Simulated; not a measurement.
# Na4N6, Hartree-Fock: a self-consistent calculation at fixed positions

Program: an electronic-structure code (development build), plane waves with its own PAW datasets. The cell is a known structure type with other elements put in, at an estimated volume. It was generated, and needn't be a real material.

## Input

Lengths are in Å, energies in eV and positions fractional. Keys for the starting density, mixing and convergence are left out.

```yaml
crystal:
  lattice:
    - [-3.740396, 0.0, 3.495588]
    - [3.740396, 0.0, 3.495588]
    - [0.0, 5.675578, 3.495588]
  atoms:
    - { symbol: Na, position: [0.718, 0.282, 0.0] }
    - { symbol: Na, position: [0.282, 0.718, 0.0] }
    - { symbol: Na, position: [0.75, 0.25, 0.5] }
    - { symbol: Na, position: [0.25, 0.75, 0.5] }
    - { symbol: "N", position: [0.1333, 0.1333, 0.147] }
    - { symbol: "N", position: [0.2803, 0.2803, 0.853] }
    - { symbol: "N", position: [0.8667, 0.8667, 0.853] }
    - { symbol: "N", position: [0.7197, 0.7197, 0.147] }
    - { symbol: "N", position: [0.8519, 0.8519, 0.2962] }
    - { symbol: "N", position: [0.1481, 0.1481, 0.7038] }
kpoints:
  mp_grid: { grid: [2, 2, 2], shift: [0, 0, 0] }
magnetization:
  spin_polarized: false
scf:
  occupations: { method: fermi_dirac }
hamiltonian:
  pseudopotentials: { kind: paw }
  xc: hf
basis:
  ecutwfc: 420
```

## Result

The hybrid ran on the mesh above. Its free energy and density were then corrected to a 4×4×3 mesh, by adding the change that a PBE run showed between the two meshes.

- Free energy: -8158.7415 eV per cell, -815.8742 eV per atom (its zero depends on the PAW datasets)
- Valence electrons: 66
- k-points at the start of the run: 5
- Spin: not polarised

Electrons near each atom are the smooth valence density's integral over a sphere (radii in Å: Na 1.40, N 1.02). The spheres may overlap, only waves up to 11 Å⁻¹ are summed, and the values aren't ionic charges.

| Atom | Electrons |
|---|---|
| Na 1 | 8.23 |
| Na 2 | 8.23 |
| Na 3 | 8.17 |
| Na 4 | 8.17 |
| N 5 | 4.67 |
| N 6 | 4.67 |
| N 7 | 4.67 |
| N 8 | 4.67 |
| N 9 | 4.65 |
| N 10 | 4.65 |

Long-wave Fourier components of the smooth valence density, as its integral over the cell times exp(-iG·r), in electrons:

| h k l | d, Å | Re | Im |
|---|---|---|---|
| 0 0 1 | 5.676 | 8.24 | 0.00 |
| 0 1 0 | 4.658 | 6.02 | 0.00 |
| 0 1 1 | 4.658 | 6.01 | 0.00 |
| 1 0 0 | 4.658 | 6.02 | 0.00 |
| 1 0 1 | 4.658 | 6.01 | 0.00 |
| 1 -1 0 | 3.740 | -4.68 | 0.00 |
| 1 1 1 | 3.496 | -5.60 | 0.00 |
| 1 -1 1 | 3.123 | 6.93 | 0.00 |
| 1 -1 -1 | 3.123 | 6.93 | 0.00 |
| 0 1 2 | 3.040 | -8.37 | 0.00 |
| 0 1 -1 | 3.040 | -8.37 | 0.00 |
| 1 0 2 | 3.040 | -8.37 | 0.00 |
| 1 0 -1 | 3.040 | -8.37 | 0.00 |
| 1 1 0 | 2.976 | 17.6 | 0.00 |

This state isn't known to be the ground state.
